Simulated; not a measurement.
# InDy, a composed functional: a self-consistent calculation at fixed positions

Program: an electronic-structure code (development build), plane waves with its own PAW datasets. The cell matches entry 2310273 of the Crystallography Open Database, at 1.026 times its volume per atom.

## Input

Lengths are in Å, energies in eV and positions fractional. Keys for the starting density, mixing and convergence are left out.

```yaml
crystal:
  lattice:
    - [3.81891164, 0.0, 0.0]
    - [0.0, 3.81891164, 0.0]
    - [0.0, 0.0, 3.81891164]
  atoms:
    - { symbol: In, position: [0.5, 0.5, 0.5] }
    - { symbol: Dy, position: [0.0, 0.0, 0.0] }
kpoints:
  mp_grid: { grid: [5, 5, 5], shift: [0.5, 0.5, 0.5] }
magnetization:
  spin_polarized: false
scf:
  occupations: { method: fermi_dirac }
  lower_state_search: "off"
hamiltonian:
  pseudopotentials: { kind: paw }
  xc: { exchange: b88, correlation: lyp }
basis:
  ecutwfc: 420
```

## Result

- Free energy: -16238.7845 eV per cell, -8119.3923 eV per atom (its zero depends on the PAW datasets)
- Energy extrapolated to zero smearing: -16238.4635 eV per cell
- Valence electrons: 33
- k-points at the start of the run: 10
- Spin: not polarised

Electrons near each atom are the smooth valence density's integral over a sphere (radii in Å: In 1.40, Dy 1.40). The spheres may overlap, only waves up to 11 Å⁻¹ are summed, and the values aren't ionic charges.

| Atom | Electrons |
|---|---|
| In 1 | 11.58 |
| Dy 2 | 17.90 |

Long-wave Fourier components of the smooth valence density, as its integral over the cell times exp(-iG·r), in electrons:

| h k l | d, Å | Re | Im |
|---|---|---|---|
| 0 0 1 | 3.819 | 5.52 | 0.00 |
| 0 1 0 | 3.819 | 5.52 | 0.00 |
| 1 0 0 | 3.819 | 5.52 | 0.00 |
| 0 1 1 | 2.700 | 18.6 | 0.00 |
| 0 1 -1 | 2.700 | 18.6 | 0.00 |
| 1 0 1 | 2.700 | 18.6 | 0.00 |
| 1 0 -1 | 2.700 | 18.6 | 0.00 |
| 1 1 0 | 2.700 | 18.6 | 0.00 |
| 1 -1 0 | 2.700 | 18.6 | 0.00 |
| 1 1 1 | 2.205 | 4.50 | 0.00 |
| 1 1 -1 | 2.205 | 4.50 | 0.00 |
| 1 -1 1 | 2.205 | 4.50 | 0.00 |
| 1 -1 -1 | 2.205 | 4.50 | 0.00 |
| 0 0 2 | 1.909 | 12.6 | 0.00 |

A later search on this cell and these settings reached a state 5.8 meV per atom lower, so the state above isn't the ground state.
